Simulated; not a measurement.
# RePb3, r2SCAN0: a self-consistent calculation at fixed positions

Program: an electronic-structure code (development build), plane waves with its own PAW datasets. The cell is a known structure type with other elements put in, at an estimated volume. It was generated, and needn't be a real material.

## Input

Lengths are in Å, energies in eV and positions fractional. Keys for the starting density, mixing and convergence are left out.

```yaml
crystal:
  lattice:
    - [4.670205, 0.0, 0.0]
    - [0.0, 4.670205, 0.0]
    - [0.0, 0.0, 4.670205]
  atoms:
    - { symbol: Re, position: [0.0, 0.0, 0.0] }
    - { symbol: Pb, position: [0.0, 0.5, 0.5] }
    - { symbol: Pb, position: [0.5, 0.0, 0.5] }
    - { symbol: Pb, position: [0.5, 0.5, 0.0] }
kpoints:
  mp_grid: { grid: [2, 2, 2], shift: [0, 0, 0] }
magnetization:
  spin_polarized: false
scf:
  occupations: { method: fermi_dirac, width: 0.0203 }
hamiltonian:
  pseudopotentials: { kind: paw }
  xc: r2scan0
basis:
  ecutwfc: 500
```

## Result

The hybrid ran on the mesh above. Its free energy and density were then corrected to a 4×4×4 mesh, by adding the change that an r2SCAN run showed between the two meshes.

- Free energy: -46625.8852 eV per cell, -11656.4713 eV per atom (its zero depends on the PAW datasets)
- Valence electrons: 57
- k-points at the start of the run: 4
- Spin: not polarised

Electrons near each atom are the smooth valence density's integral over a sphere (radii in Å: Re 1.40, Pb 1.40). The spheres may overlap, only waves up to 11 Å⁻¹ are summed, and the values aren't ionic charges.

| Atom | Electrons |
|---|---|
| Re 1 | 13.22 |
| Pb 2 | 12.00 |
| Pb 3 | 12.00 |
| Pb 4 | 12.00 |

Long-wave Fourier components of the smooth valence density, as its integral over the cell times exp(-iG·r), in electrons:

| h k l | d, Å | Re | Im |
|---|---|---|---|
| 0 0 1 | 4.670 | 1.11 | 0.00 |
| 0 1 0 | 4.670 | 1.11 | 0.00 |
| 1 0 0 | 4.670 | 1.11 | 0.00 |
| 0 1 1 | 3.302 | 0.80 | 0.00 |
| 0 1 -1 | 3.302 | 0.80 | 0.00 |
| 1 0 1 | 3.302 | 0.80 | 0.00 |
| 1 0 -1 | 3.302 | 0.80 | 0.00 |
| 1 1 0 | 3.302 | 0.80 | 0.00 |
| 1 -1 0 | 3.302 | 0.80 | 0.00 |
| 1 1 1 | 2.696 | 27.1 | 0.00 |
| 1 1 -1 | 2.696 | 27.1 | 0.00 |
| 1 -1 1 | 2.696 | 27.1 | 0.00 |
| 1 -1 -1 | 2.696 | 27.1 | 0.00 |
| 0 0 2 | 2.335 | 22.3 | 0.00 |

This state isn't known to be the ground state.
